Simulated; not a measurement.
# Si2SrPd2, r2SCAN with spin-orbit coupling: a self-consistent calculation at fixed positions

Program: an electronic-structure code (development build), plane waves with its own PAW datasets. The cell is strained, with displaced atoms. It was generated, and needn't be a real material.

## Input

Lengths are in Å, energies in eV and positions fractional. Keys for the starting density, mixing and convergence are left out.

```yaml
crystal:
  lattice:
    - [0.164499, 4.462054, -0.087979]
    - [4.418533, 0.164499, -0.014789]
    - [2.30846, 2.414074, -4.959746]
  atoms:
    - { symbol: Si, position: [0.363098, 0.365676, 0.275663] }
    - { symbol: Si, position: [0.617006, 0.645556, 0.741013] }
    - { symbol: Sr, position: [0.041919, 0.002159, 0.977246] }
    - { symbol: Pd, position: [0.762966, 0.264364, 0.518714], spin: 1, spin_axis: [0.38605, 0.40372, -0.82944] }
    - { symbol: Pd, position: [0.252355, 0.746318, 0.512891], spin: 1, spin_axis: [0.38605, 0.40372, -0.82944] }
kpoints:
  mp_grid: { grid: [5, 5, 4], shift: [0.0, 0.0, 0.0] }
magnetization:
  noncollinear: true
  spin_orbit: true
scf:
  occupations: { method: fermi_dirac }
hamiltonian:
  pseudopotentials: { kind: paw_fr }
  xc: r2scan
basis:
  ecutwfc: 500
```

## Result

- Free energy: -18788.9412 eV per cell, -3757.7882 eV per atom (its zero depends on the PAW datasets)
- Energy extrapolated to zero smearing: -18788.8986 eV per cell
- Valence electrons: 54
- k-points at the start of the run: 100
- Spin: spinor wavefunctions, with every site's spin moment under 0.01 μB

Electrons near each atom are the smooth valence density's integral over a sphere (radii in Å: Si 1.40, Sr 1.40, Pd 1.40). The spheres may overlap, only waves up to 11 Å⁻¹ are summed, and the values aren't ionic charges.

| Atom | Electrons |
|---|---|
| Si 1 | 3.39 |
| Si 2 | 3.47 |
| Sr 3 | 8.08 |
| Pd 4 | 17.48 |
| Pd 5 | 17.47 |

Long-wave Fourier components of the smooth valence density, as its integral over the cell times exp(-iG·r), in electrons:

| h k l | d, Å | Re | Im |
|---|---|---|---|
| 0 0 1 | 4.905 | -23.7 | 4.07 |
| 1 0 1 | 4.115 | 2.19 | -0.57 |
| 0 1 1 | 4.029 | 5.47 | 0.77 |
| 0 1 0 | 4.015 | 2.07 | 0.07 |
| 1 0 0 | 3.993 | 4.13 | -1.82 |
| 1 1 1 | 3.255 | -16.6 | 3.73 |
| 1 -1 0 | 3.023 | -16.9 | -0.57 |
| 1 1 2 | 2.754 | 24.6 | -5.92 |
| 1 0 2 | 2.687 | 6.61 | -0.33 |
| 1 1 0 | 2.672 | 24.6 | -2.82 |
| 0 1 2 | 2.632 | 2.85 | 1.34 |
| 0 1 -1 | 2.621 | 5.65 | -0.52 |
| 1 -1 1 | 2.601 | 23.9 | -2.75 |
| 1 0 -1 | 2.587 | 4.08 | -1.38 |

This state isn't known to be the ground state.
